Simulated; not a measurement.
# WC, a composed functional: a self-consistent calculation at fixed positions

Program: an electronic-structure code (development build), plane waves with its own PAW datasets. The cell matches entry 2100648 of the Crystallography Open Database, at 1.032 times its volume per atom.

## Input

Lengths are in Å, energies in eV and positions fractional. Keys for the starting density, mixing and convergence are left out.

```yaml
crystal:
  lattice:
    - [2.92015705, 0.0, 0.0]
    - [-1.46007852, 2.52892673, 0.0]
    - [0.0, 0.0, 2.85063912]
  atoms:
    - { symbol: W, position: [0.0, 0.0, 0.0] }
    - { symbol: C, position: [0.6667, 0.3333, 0.5] }
kpoints:
  mp_grid: { grid: [7, 7, 6], shift: [0.0, 0.0, 0.5] }
magnetization:
  spin_polarized: false
scf:
  occupations: { method: fermi_dirac, width: 0.0131 }
  lower_state_search: "off"
hamiltonian:
  pseudopotentials: { kind: paw }
  xc: { exchange: b88, correlation: pbe }
basis:
  ecutwfc: 420
```

## Result

- Free energy: -10673.8465 eV per cell, -5336.9232 eV per atom (its zero depends on the PAW datasets)
- Energy extrapolated to zero smearing: -10673.8462 eV per cell
- Valence electrons: 18
- k-points at the start of the run: 48
- Spin: not polarised

Electrons near each atom are the smooth valence density's integral over a sphere (radii in Å: W 1.40, C 1.06). The spheres may overlap, only waves up to 11 Å⁻¹ are summed, and the values aren't ionic charges.

| Atom | Electrons |
|---|---|
| W 1 | 12.93 |
| C 2 | 4.06 |

Long-wave Fourier components of the smooth valence density, as its integral over the cell times exp(-iG·r), in electrons:

| h k l | d, Å | Re | Im |
|---|---|---|---|
| 0 0 1 | 2.851 | 4.64 | 0.00 |
| 1 -1 0 | 2.529 | 4.88 | -1.63 |
| 1 0 0 | 2.529 | 4.88 | 1.63 |
| 0 1 0 | 2.529 | 4.88 | -1.63 |
| 1 -1 1 | 1.892 | 3.96 | 0.93 |
| 1 -1 -1 | 1.892 | 3.96 | 0.93 |
| 1 0 1 | 1.892 | 3.96 | -0.93 |
| 1 0 -1 | 1.892 | 3.96 | -0.93 |
| 0 1 1 | 1.892 | 3.96 | 0.93 |
| 0 1 -1 | 1.892 | 3.96 | 0.93 |
| 2 -1 0 | 1.460 | 2.10 | 0.00 |
| 1 -2 0 | 1.460 | 2.10 | 0.00 |
| 1 1 0 | 1.460 | 2.10 | 0.00 |
| 0 0 2 | 1.425 | 1.89 | 0.00 |

This state isn't known to be the ground state.
